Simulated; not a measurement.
# Ge6ZrCo6, r2SCAN: a self-consistent calculation at fixed positions

Program: an electronic-structure code (development build), plane waves with its own PAW datasets. The cell is strained, with displaced atoms. It was generated, and needn't be a real material.

## Input

Lengths are in Å, energies in eV and positions fractional. Keys for the starting density, mixing and convergence are left out.

```yaml
crystal:
  lattice:
    - [2.389695, 4.262455, 0.117854]
    - [-2.613315, 4.391562, -0.026204]
    - [0.222249, 0.081634, 7.843886]
  atoms:
    - { symbol: Ge, position: [0.350936, 0.302408, 0.003482] }
    - { symbol: Ge, position: [0.663621, 0.665428, 0.994104] }
    - { symbol: Ge, position: [0.988907, 0.999216, 0.337483] }
    - { symbol: Ge, position: [0.975887, 0.035559, 0.64958] }
    - { symbol: Zr, position: [0.002729, 0.033547, 0.993775] }
    - { symbol: Co, position: [0.480773, 0.505097, 0.245949] }
    - { symbol: Co, position: [0.480915, 0.012583, 0.227655] }
    - { symbol: Co, position: [0.993508, 0.509786, 0.251438] }
    - { symbol: Co, position: [0.010058, 0.505575, 0.748754] }
    - { symbol: Co, position: [0.509236, 0.018713, 0.757384] }
    - { symbol: Co, position: [0.511906, 0.504989, 0.763142] }
    - { symbol: Ge, position: [0.327536, 0.341154, 0.506693] }
    - { symbol: Ge, position: [0.665507, 0.668983, 0.51108] }
kpoints:
  mp_grid: { grid: [4, 4, 3], shift: [0.0, 0.5, 0.0] }
magnetization:
  spin_polarized: false
scf:
  occupations: { method: fermi_dirac }
  lower_state_search: "off"
hamiltonian:
  pseudopotentials: { kind: paw }
  xc: r2scan
basis:
  ecutwfc: 500
```

## Result

- Free energy: -60803.0966 eV per cell, -4677.1613 eV per atom (its zero depends on the PAW datasets)
- Energy extrapolated to zero smearing: -60802.9759 eV per cell
- Valence electrons: 198
- k-points at the start of the run: 24
- Spin: not polarised

Electrons near each atom are the smooth valence density's integral over a sphere (radii in Å: Ge 1.40, Zr 1.40, Co 1.39). The spheres may overlap, only waves up to 11 Å⁻¹ are summed, and the values aren't ionic charges.

| Atom | Electrons |
|---|---|
| Ge 1 | 13.72 |
| Ge 2 | 13.57 |
| Ge 3 | 13.22 |
| Ge 4 | 13.20 |
| Zr 5 | 10.13 |
| Co 6 | 17.14 |
| Co 7 | 17.23 |
| Co 8 | 17.18 |
| Co 9 | 17.27 |
| Co 10 | 17.27 |
| Co 11 | 17.25 |
| Ge 12 | 13.28 |
| Ge 13 | 13.22 |

Long-wave Fourier components of the smooth valence density, as its integral over the cell times exp(-iG·r), in electrons:

| h k l | d, Å | Re | Im |
|---|---|---|---|
| 0 0 1 | 7.833 | 0.61 | 1.57 |
| 0 1 0 | 4.425 | -20.0 | -5.42 |
| 1 1 0 | 4.322 | -21.6 | 1.03 |
| 1 0 0 | 4.228 | -21.8 | 0.81 |
| 0 1 -1 | 3.919 | -3.23 | -0.61 |
| 0 0 2 | 3.916 | -41.1 | -3.18 |
| 1 1 1 | 3.822 | -5.44 | -3.31 |
| 1 0 1 | 3.818 | -15.7 | -2.04 |
| 0 1 1 | 3.789 | 0.98 | -2.75 |
| 1 1 -1 | 3.747 | -7.08 | -1.69 |
| 1 0 -1 | 3.630 | -5.26 | 0.33 |
| 0 1 -2 | 2.992 | 9.04 | 2.13 |
| 1 0 2 | 2.964 | 2.34 | 2.76 |
| 1 1 2 | 2.936 | 2.70 | -0.24 |

This state isn't known to be the ground state.
